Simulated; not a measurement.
# Mo2C3Lu2, PBE: a self-consistent calculation at fixed positions

Program: an electronic-structure code (development build), plane waves with its own PAW datasets. The cell is a known structure type with other elements put in, then strained and with its atoms displaced. It was generated, and needn't be a real material.

## Input

Lengths are in Å, energies in eV and positions fractional. Keys for the starting density, mixing and convergence are left out.

```yaml
crystal:
  lattice:
    - [-0.053312, 3.130301, 0.003187]
    - [5.648309, -1.65827, 0.072813]
    - [1.922388, -0.038023, -5.087928]
  atoms:
    - { symbol: Mo, position: [0.170689, 0.287159, 0.636998] }
    - { symbol: Mo, position: [0.898583, 0.675303, 0.359235] }
    - { symbol: C, position: [0.016681, 0.983845, 0.998061] }
    - { symbol: Lu, position: [0.41979, 0.804653, 0.841997] }
    - { symbol: Lu, position: [0.56766, 0.21698, 0.182507] }
    - { symbol: C, position: [0.730038, 0.507152, 0.753578] }
    - { symbol: C, position: [0.33854, 0.543174, 0.271802] }
kpoints:
  mp_grid: { grid: [6, 4, 4], shift: [0.5, 0.0, 0.5] }
magnetization:
  spin_polarized: false
scf:
  occupations: { method: fermi_dirac }
  lower_state_search: "off"
hamiltonian:
  pseudopotentials: { kind: paw }
  xc: pbe
basis:
  ecutwfc: 420
```

## Result

- Free energy: -40129.5005 eV per cell, -5732.7858 eV per atom (its zero depends on the PAW datasets)
- Energy extrapolated to zero smearing: -40129.4496 eV per cell
- Valence electrons: 90
- k-points at the start of the run: 48
- Spin: not polarised

Electrons near each atom are the smooth valence density's integral over a sphere (radii in Å: Mo 1.40, C 1.06, Lu 1.40). The spheres may overlap, only waves up to 11 Å⁻¹ are summed, and the values aren't ionic charges.

| Atom | Electrons |
|---|---|
| Mo 1 | 13.18 |
| Mo 2 | 13.74 |
| C 3 | 4.03 |
| Lu 4 | 23.45 |
| Lu 5 | 23.21 |
| C 6 | 3.93 |
| C 7 | 4.46 |

Long-wave Fourier components of the smooth valence density, as its integral over the cell times exp(-iG·r), in electrons:

| h k l | d, Å | Re | Im |
|---|---|---|---|
| 0 1 0 | 5.283 | 0.79 | -0.31 |
| 0 0 1 | 5.113 | 9.29 | -1.63 |
| 0 1 1 | 4.525 | -5.35 | 7.03 |
| 0 1 -1 | 3.173 | 28.9 | -0.26 |
| 1 -1 0 | 3.026 | -12.6 | -5.64 |
| 1 0 0 | 2.975 | -20.0 | -3.27 |
| 0 2 1 | 2.762 | -27.0 | 6.88 |
| 1 -1 -1 | 2.726 | 12.9 | -0.31 |
| 0 1 2 | 2.688 | -35.6 | 4.01 |
| 1 0 1 | 2.683 | -0.73 | 0.53 |
| 0 2 0 | 2.642 | -30.7 | 0.44 |
| 0 0 2 | 2.557 | -20.5 | 3.32 |
| 1 -1 1 | 2.497 | -35.6 | 2.08 |
| 1 0 -1 | 2.473 | -31.2 | -0.84 |

This state isn't known to be the ground state.
